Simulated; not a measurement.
# Te8Pd6, a composed functional: a self-consistent calculation at fixed positions

Program: an electronic-structure code (development build), plane waves with its own PAW datasets. The cell is disordered. It was generated, and needn't be a real material.

## Input

Lengths are in Å, energies in eV and positions fractional. Keys for the starting density, mixing and convergence are left out.

```yaml
crystal:
  lattice:
    - [5.72894, -4.911286, -2.160305]
    - [2.444552, 7.128999, 0.121739]
    - [-0.099368, -1.019568, 7.349213]
  atoms:
    - { symbol: Te, position: [0.616788, 0.645578, 0.2711] }
    - { symbol: Te, position: [0.677838, 0.055326, 0.606283] }
    - { symbol: Te, position: [0.297817, 0.733146, 0.596315] }
    - { symbol: Te, position: [0.093455, 0.397543, 0.828725] }
    - { symbol: Pd, position: [0.883163, 0.41957, 0.444319] }
    - { symbol: Pd, position: [0.785046, 0.22023, 0.030363] }
    - { symbol: Pd, position: [0.060234, 0.746511, 0.218289] }
    - { symbol: Pd, position: [0.199814, 0.410599, 0.253127] }
    - { symbol: Pd, position: [0.996253, 0.754648, 0.794955] }
    - { symbol: Pd, position: [0.080115, 0.096792, 0.498376] }
    - { symbol: Te, position: [0.645609, 0.7787, 0.899303] }
    - { symbol: Te, position: [0.505491, 0.357859, 0.543163] }
    - { symbol: Te, position: [0.467424, 0.965606, 0.189476] }
    - { symbol: Te, position: [0.397982, 0.241326, 0.937121] }
kpoints:
  mp_grid: { grid: [3, 3, 3], shift: [0.0, 0.0, 0.0] }
magnetization:
  spin_polarized: false
scf:
  occupations: { method: fermi_dirac }
  lower_state_search: "off"
hamiltonian:
  pseudopotentials: { kind: paw }
  xc: { exchange: r2scan, correlation: pbe }
basis:
  ecutwfc: 500
```

## Result

- Free energy: -97859.9443 eV per cell, -6989.9960 eV per atom (its zero depends on the PAW datasets)
- Energy extrapolated to zero smearing: -97859.7735 eV per cell
- Valence electrons: 236
- k-points at the start of the run: 14
- Spin: not polarised

Electrons near each atom are the smooth valence density's integral over a sphere (radii in Å: Te 1.40, Pd 1.40). The spheres may overlap, only waves up to 11 Å⁻¹ are summed, and the values aren't ionic charges.

| Atom | Electrons |
|---|---|
| Te 1 | 13.90 |
| Te 2 | 13.91 |
| Te 3 | 13.91 |
| Te 4 | 13.91 |
| Pd 5 | 16.99 |
| Pd 6 | 16.98 |
| Pd 7 | 16.92 |
| Pd 8 | 16.98 |
| Pd 9 | 16.94 |
| Pd 10 | 16.92 |
| Te 11 | 13.93 |
| Te 12 | 13.90 |
| Te 13 | 13.91 |
| Te 14 | 13.90 |

Long-wave Fourier components of the smooth valence density, as its integral over the cell times exp(-iG·r), in electrons:

| h k l | d, Å | Re | Im |
|---|---|---|---|
| 0 0 1 | 7.119 | -10.1 | -6.04 |
| 1 0 0 | 7.077 | 10.1 | -1.05 |
| 0 1 0 | 6.882 | -11.6 | -5.63 |
| 1 -1 0 | 6.332 | -18.3 | 7.46 |
| 1 0 -1 | 5.826 | -3.07 | 3.69 |
| 0 1 -1 | 5.554 | 4.18 | -5.64 |
| 1 -1 -1 | 4.830 | -1.89 | -1.33 |
| 1 -1 1 | 4.638 | -1.15 | 5.80 |
| 0 1 1 | 4.505 | 7.06 | 15.6 |
| 1 0 1 | 4.475 | -12.8 | 11.5 |
| 1 1 0 | 4.180 | -13.3 | 14.7 |
| 1 1 -1 | 4.142 | -6.95 | 14.7 |
| 2 -1 0 | 3.815 | -18.2 | -19.4 |
| 1 -2 0 | 3.723 | -21.9 | -4.11 |

This state isn't known to be the ground state.
